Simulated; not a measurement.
# P2Te4Si2, PBE: a self-consistent calculation at fixed positions

Program: an electronic-structure code (development build), plane waves with its own PAW datasets. The cell is a known structure type with other elements put in, at an estimated volume. It was generated, and needn't be a real material.

## Input

Lengths are in Å, energies in eV and positions fractional. Keys for the starting density, mixing and convergence are left out.

```yaml
crystal:
  lattice:
    - [0.0, 6.036268, 0.0]
    - [6.036268, 0.0, 0.0]
    - [3.018134, 3.018134, -5.996993]
  atoms:
    - { symbol: P, position: [0.0, 0.0, 0.0] }
    - { symbol: P, position: [0.75, 0.25, 0.5] }
    - { symbol: Te, position: [0.375, 0.375, 0.75] }
    - { symbol: Te, position: [0.625, 0.125, 0.25] }
    - { symbol: Te, position: [0.875, 0.875, 0.75] }
    - { symbol: Te, position: [0.125, 0.625, 0.25] }
    - { symbol: Si, position: [0.5, 0.5, 0.0] }
    - { symbol: Si, position: [0.25, 0.75, 0.5] }
kpoints:
  mp_grid: { grid: [4, 4, 3], shift: [0.5, 0.5, 0.5] }
magnetization:
  spin_polarized: false
scf:
  occupations: { method: fermi_dirac }
  lower_state_search: "off"
hamiltonian:
  pseudopotentials: { kind: paw }
  xc: pbe
basis:
  ecutwfc: 420
```

## Result

- Free energy: -30696.7010 eV per cell, -3837.0876 eV per atom (its zero depends on the PAW datasets)
- Energy extrapolated to zero smearing: -30696.6389 eV per cell
- Valence electrons: 82
- k-points at the start of the run: 16
- Spin: not polarised

Electrons near each atom are the smooth valence density's integral over a sphere (radii in Å: P 1.39, Te 1.40, Si 1.40). The spheres may overlap, only waves up to 11 Å⁻¹ are summed, and the values aren't ionic charges.

| Atom | Electrons |
|---|---|
| P 1 | 4.44 |
| P 2 | 4.44 |
| Te 3 | 14.16 |
| Te 4 | 14.16 |
| Te 5 | 14.16 |
| Te 6 | 14.16 |
| Si 7 | 3.28 |
| Si 8 | 3.28 |

Long-wave Fourier components of the smooth valence density, as its integral over the cell times exp(-iG·r), in electrons:

| h k l | d, Å | Re | Im |
|---|---|---|---|
| 0 1 0 | 5.392 | 0.96 | -0.96 |
| 0 1 1 | 5.392 | 0.96 | 0.96 |
| 1 0 0 | 5.392 | 0.96 | 0.96 |
| 1 0 1 | 5.392 | 0.96 | -0.96 |
| 1 1 0 | 3.477 | 7.56 | 41.9 |
| 1 1 2 | 3.477 | 7.56 | -41.9 |
| 1 -1 1 | 3.477 | 7.56 | 41.9 |
| 1 -1 -1 | 3.477 | 7.56 | -41.9 |
| 0 1 2 | 3.333 | 0.77 | -0.77 |
| 0 1 -1 | 3.333 | 0.77 | 0.77 |
| 1 0 2 | 3.333 | 0.77 | 0.77 |
| 1 0 -1 | 3.333 | 0.77 | -0.77 |
| 0 2 1 | 3.018 | -32.0 | 0.00 |
| 2 0 1 | 3.018 | -32.0 | 0.00 |

This state isn't known to be the ground state.
